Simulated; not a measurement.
# SeIn, r2SCAN: a self-consistent calculation at fixed positions

Program: an electronic-structure code (development build), plane waves with its own PAW datasets. The system is an isolated atom, molecule or cluster in a periodic box.

## Input

Lengths are in Å, energies in eV and positions fractional. Keys for the starting density, mixing and convergence are left out.

```yaml
crystal:
  lattice:
    - [11.730821, 0.0, 0.0]
    - [0.0, 11.885502, 0.0]
    - [0.0, 0.0, 11.408415]
  atoms:
    - { symbol: Se, position: [0.559849, 0.064092, 0.267508] }
    - { symbol: In, position: [0.728587, 0.169647, 0.331626] }
kpoints:
  mp_grid: { grid: [1, 1, 1], shift: [0.0, 0.0, 0.0] }
magnetization:
  spin_polarized: false
scf:
  occupations: { method: fermi_dirac, width: 0.0551 }
  lower_state_search: "off"
hamiltonian:
  pseudopotentials: { kind: paw }
  xc: r2scan
basis:
  ecutwfc: 500
```

## Result

- Free energy: -11087.8740 eV per cell, -5543.9370 eV per atom (its zero depends on the PAW datasets)
- Energy extrapolated to zero smearing: -11087.8098 eV per cell
- Valence electrons: 29
- k-points at the start of the run: 1
- Spin: not polarised

Electrons near each atom are the smooth valence density's integral over a sphere (radii in Å: Se 1.40, In 1.40). The spheres may overlap, only waves up to 11 Å⁻¹ are summed, and the values aren't ionic charges.

| Atom | Electrons |
|---|---|
| Se 1 | 14.83 |
| In 2 | 11.32 |

Long-wave Fourier components of the smooth valence density, as its integral over the cell times exp(-iG·r), in electrons:

| h k l | d, Å | Re | Im |
|---|---|---|---|
| 0 1 0 | 11.886 | 20.4 | -16.9 |
| 1 0 0 | 11.731 | -16.3 | 17.8 |
| 0 0 1 | 11.408 | -7.70 | -26.2 |
| 1 1 0 | 8.349 | -1.57 | 17.8 |
| 1 -1 0 | 8.349 | -26.2 | 3.84 |
| 0 1 1 | 8.230 | -19.2 | -13.2 |
| 0 1 -1 | 8.230 | 10.5 | 24.5 |
| 1 0 1 | 8.179 | 18.0 | 9.21 |
| 1 0 -1 | 8.179 | -13.3 | -21.7 |
| 1 1 1 | 6.738 | 13.0 | -1.71 |
| 1 1 -1 | 6.738 | -19.4 | -7.03 |
| 1 -1 1 | 6.738 | 9.94 | 21.9 |
| 1 -1 -1 | 6.738 | 3.61 | -25.8 |
| 0 2 0 | 5.943 | 4.17 | -19.6 |

This state isn't known to be the ground state.
